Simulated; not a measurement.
# O2S4Ba4Mn4, PBE: a self-consistent calculation at fixed positions

Program: an electronic-structure code (development build), plane waves with its own PAW datasets. The cell is a known structure type with other elements put in, then strained and with its atoms displaced. It was generated, and needn't be a real material.

## Input

Lengths are in Å, energies in eV and positions fractional. Keys for the starting density, mixing and convergence are left out.

```yaml
crystal:
  lattice:
    - [4.387631, 0.012988, 0.024176]
    - [-2.182567, 3.784122, 0.009973]
    - [0.102864, 0.108387, 18.968222]
  atoms:
    - { symbol: O, position: [0.318787, 0.654183, 0.755479] }
    - { symbol: O, position: [0.619176, 0.310079, 0.248599] }
    - { symbol: S, position: [0.332073, 0.655284, 0.387556] }
    - { symbol: S, position: [0.710055, 0.307638, 0.887448] }
    - { symbol: S, position: [0.370902, 0.72098, 0.111746] }
    - { symbol: S, position: [0.679677, 0.32104, 0.606161] }
    - { symbol: Ba, position: [0.020692, 0.0067, 0.242936] }
    - { symbol: Ba, position: [0.965241, 0.004845, 0.746998] }
    - { symbol: Ba, position: [0.00857, 0.066346, 0.00023] }
    - { symbol: Ba, position: [0.006887, 0.012022, 0.510149] }
    - { symbol: Mn, position: [0.331457, 0.686909, 0.647537] }
    - { symbol: Mn, position: [0.650758, 0.313315, 0.142745] }
    - { symbol: Mn, position: [0.324602, 0.661976, 0.850574] }
    - { symbol: Mn, position: [0.642153, 0.285545, 0.342846] }
kpoints:
  mp_grid: { grid: [5, 5, 1], shift: [0.0, 0.0, 0.5] }
magnetization:
  spin_polarized: false
scf:
  occupations: { method: fermi_dirac }
  lower_state_search: "off"
hamiltonian:
  pseudopotentials: { kind: paw }
  xc: pbe
basis:
  ecutwfc: 420
```

## Result

- Free energy: -44140.8853 eV per cell, -3152.9204 eV per atom (its zero depends on the PAW datasets)
- Energy extrapolated to zero smearing: -44140.4374 eV per cell
- Valence electrons: 136
- k-points at the start of the run: 13
- Spin: not polarised

Electrons near each atom are the smooth valence density's integral over a sphere (radii in Å: O 0.95, S 1.32, Ba 1.40, Mn 1.40). The spheres may overlap, only waves up to 11 Å⁻¹ are summed, and the values aren't ionic charges.

| Atom | Electrons |
|---|---|
| O 1 | 5.73 |
| O 2 | 5.75 |
| S 3 | 5.19 |
| S 4 | 5.27 |
| S 5 | 5.30 |
| S 6 | 5.28 |
| Ba 7 | 7.56 |
| Ba 8 | 7.53 |
| Ba 9 | 7.39 |
| Ba 10 | 7.39 |
| Mn 11 | 14.30 |
| Mn 12 | 14.42 |
| Mn 13 | 14.69 |
| Mn 14 | 14.63 |

Long-wave Fourier components of the smooth valence density, as its integral over the cell times exp(-iG·r), in electrons:

| h k l | d, Å | Re | Im |
|---|---|---|---|
| 0 0 1 | 18.966 | 1.34 | 0.31 |
| 0 0 2 | 9.483 | -25.0 | -2.78 |
| 0 0 3 | 6.322 | -0.67 | 2.42 |
| 0 0 4 | 4.742 | -22.8 | -5.57 |
| 1 0 0 | 3.807 | -18.2 | -2.25 |
| 0 0 5 | 3.793 | -2.45 | 1.58 |
| 0 1 0 | 3.790 | -8.71 | -4.81 |
| 1 -1 0 | 3.788 | -20.9 | 3.71 |
| 1 0 1 | 3.744 | 30.0 | 6.82 |
| 0 1 1 | 3.725 | -36.4 | -5.84 |
| 1 0 -1 | 3.722 | -29.7 | -4.46 |
| 1 -1 1 | 3.717 | -34.6 | -0.19 |
| 1 -1 -1 | 3.712 | 34.1 | 2.46 |
| 0 1 -1 | 3.709 | 33.5 | 1.43 |

This state isn't known to be the ground state.
